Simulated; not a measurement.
# Te8Ta4, PBE with spin-orbit coupling: a self-consistent calculation at fixed positions

Program: an electronic-structure code (development build), plane waves with its own PAW datasets. The cell is a known structure type with other elements put in, at an estimated volume. It was generated, and needn't be a real material.

## Input

Lengths are in Å, energies in eV and positions fractional. Keys for the starting density, mixing and convergence are left out.

```yaml
crystal:
  lattice:
    - [6.841648, 0.0, 0.0]
    - [0.0, 6.932148, 0.0]
    - [-1.147841, 0.0, 6.969805]
  atoms:
    - { symbol: Te, position: [0.4487, 0.7581, 0.4801] }
    - { symbol: Te, position: [0.5513, 0.2581, 0.0199] }
    - { symbol: Te, position: [0.5513, 0.2419, 0.5199] }
    - { symbol: Te, position: [0.4487, 0.7419, 0.9801] }
    - { symbol: Ta, position: [0.2755, 0.0397, 0.208] }
    - { symbol: Ta, position: [0.7245, 0.5397, 0.292] }
    - { symbol: Ta, position: [0.7245, 0.9603, 0.792] }
    - { symbol: Ta, position: [0.2755, 0.4603, 0.708] }
    - { symbol: Te, position: [0.0742, 0.3316, 0.3467] }
    - { symbol: Te, position: [0.9258, 0.8316, 0.1533] }
    - { symbol: Te, position: [0.9258, 0.6684, 0.6533] }
    - { symbol: Te, position: [0.0742, 0.1684, 0.8467] }
kpoints:
  mp_grid: { grid: [3, 3, 3], shift: [0.0, 0.5, 0.0] }
magnetization:
  noncollinear: true
  spin_orbit: true
scf:
  occupations: { method: fermi_dirac }
hamiltonian:
  pseudopotentials: { kind: paw_fr }
  xc: pbe
basis:
  ecutwfc: 420
```

## Result

- Free energy: -95681.0380 eV per cell, -7973.4198 eV per atom (its zero depends on the PAW datasets)
- Energy extrapolated to zero smearing: -95680.8647 eV per cell
- Valence electrons: 180
- k-points at the start of the run: 10
- Spin: spinor wavefunctions, with every site's spin moment under 0.01 μB

Electrons near each atom are the smooth valence density's integral over a sphere (radii in Å: Te 1.40, Ta 1.40). The spheres may overlap, only waves up to 11 Å⁻¹ are summed, and the values aren't ionic charges.

| Atom | Electrons |
|---|---|
| Te 1 | 14.19 |
| Te 2 | 14.19 |
| Te 3 | 14.19 |
| Te 4 | 14.19 |
| Ta 5 | 11.10 |
| Ta 6 | 11.10 |
| Ta 7 | 11.10 |
| Ta 8 | 11.10 |
| Te 9 | 14.24 |
| Te 10 | 14.24 |
| Te 11 | 14.24 |
| Te 12 | 14.24 |

Long-wave Fourier components of the smooth valence density, as the integral over the cell of the density times exp(-iG·r), in electrons:

| h k l | d, Å | Re | Im |
|---|---|---|---|
| 1 0 0 | 6.751 | -10.1 | 0.00 |
| 0 1 1 | 4.915 | 21.6 | 0.00 |
| 0 1 -1 | 4.915 | 21.6 | 0.00 |
| 1 1 0 | 4.836 | -13.3 | 0.00 |
| 1 -1 0 | 4.836 | 13.3 | 0.00 |
| 1 1 -1 | 4.210 | 37.0 | 0.00 |
| 1 -1 -1 | 4.210 | 37.0 | 0.00 |
| 1 1 1 | 3.773 | -10.3 | 0.00 |
| 1 -1 1 | 3.773 | -10.3 | 0.00 |
| 0 0 2 | 3.485 | -0.07 | 0.00 |
| 0 2 0 | 3.466 | -37.1 | 0.00 |
| 2 0 0 | 3.375 | 29.4 | 0.00 |
| 1 0 -2 | 3.325 | -52.1 | 0.00 |
| 0 1 2 | 3.114 | 18.7 | 0.00 |

This state isn't known to be the ground state.
